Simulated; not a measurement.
# RbDyCs2F5, a composed functional: a self-consistent calculation at fixed positions

Program: an electronic-structure code (development build), plane waves with its own PAW datasets. The cell is a crystal's, with a point defect. It was generated, and needn't be a real material.

## Input

Lengths are in Å, energies in eV and positions fractional. Keys for the starting density, mixing and convergence are left out.

```yaml
crystal:
  lattice:
    - [-0.010722, 4.930687, 4.938007]
    - [4.923479, 0.006988, 4.920298]
    - [4.934732, 4.92423, -0.004265]
  atoms:
    - { symbol: Rb, position: [0.483648, 0.538113, 0.47957] }
    - { symbol: Dy, position: [0.000552, 0.988586, 0.040681] }
    - { symbol: Cs, position: [0.226243, 0.253499, 0.242473] }
    - { symbol: Cs, position: [0.743962, 0.774322, 0.734197] }
    - { symbol: F, position: [0.718179, 0.214847, 0.258645] }
    - { symbol: F, position: [0.246878, 0.778419, 0.233166] }
    - { symbol: F, position: [0.750642, 0.231052, 0.802672] }
    - { symbol: F, position: [0.259192, 0.18796, 0.766725] }
    - { symbol: F, position: [0.771461, 0.792518, 0.21015] }
kpoints:
  mp_grid: { grid: [3, 3, 3], shift: [0.5, 0.0, 0.5] }
magnetization:
  spin_polarized: false
scf:
  occupations: { method: gaussian, width: 0.0106 }
  lower_state_search: "off"
hamiltonian:
  pseudopotentials: { kind: paw }
  xc:
    exchange: { pbe: { weight: 1.0, kappa: 1.096, mu: 0.161 } }
    correlation: lda
basis:
  ecutwfc: 420
```

## Result

- Free energy: -29321.3888 eV per cell, -3257.9321 eV per atom (its zero depends on the PAW datasets)
- Energy extrapolated to zero smearing: -29321.3833 eV per cell
- Valence electrons: 82
- k-points at the start of the run: 14
- Spin: not polarised

Electrons near each atom are the smooth valence density's integral over a sphere (radii in Å: Rb 1.40, Dy 1.40, Cs 1.40, F 0.96). The spheres may overlap, only waves up to 11 Å⁻¹ are summed, and the values aren't ionic charges.

| Atom | Electrons |
|---|---|
| Rb 1 | 7.53 |
| Dy 2 | 18.06 |
| Cs 3 | 6.68 |
| Cs 4 | 6.68 |
| F 5 | 6.70 |
| F 6 | 6.74 |
| F 7 | 6.68 |
| F 8 | 6.69 |
| F 9 | 6.73 |

Long-wave Fourier components of the smooth valence density, as its integral over the cell times exp(-iG·r), in electrons:

| h k l | d, Å | Re | Im |
|---|---|---|---|
| 1 0 0 | 5.706 | 10.0 | 5.93 |
| 0 0 1 | 5.696 | 14.1 | -12.0 |
| 1 1 1 | 5.689 | 14.6 | -9.52 |
| 0 1 0 | 5.679 | 18.8 | -3.71 |
| 0 1 1 | 4.934 | 30.6 | -4.72 |
| 1 1 0 | 4.931 | 18.1 | 3.01 |
| 1 0 1 | 4.924 | 17.6 | -2.59 |
| 1 0 -1 | 3.496 | 20.7 | 5.38 |
| 2 1 1 | 3.489 | 7.85 | 4.55 |
| 1 1 2 | 3.486 | 20.4 | -1.91 |
| 1 -1 0 | 3.485 | 19.9 | -0.16 |
| 1 2 1 | 3.480 | 22.9 | -9.23 |
| 0 1 -1 | 3.480 | 9.69 | 2.32 |
| 2 1 0 | 2.979 | -1.53 | 5.94 |

This state isn't known to be the ground state.
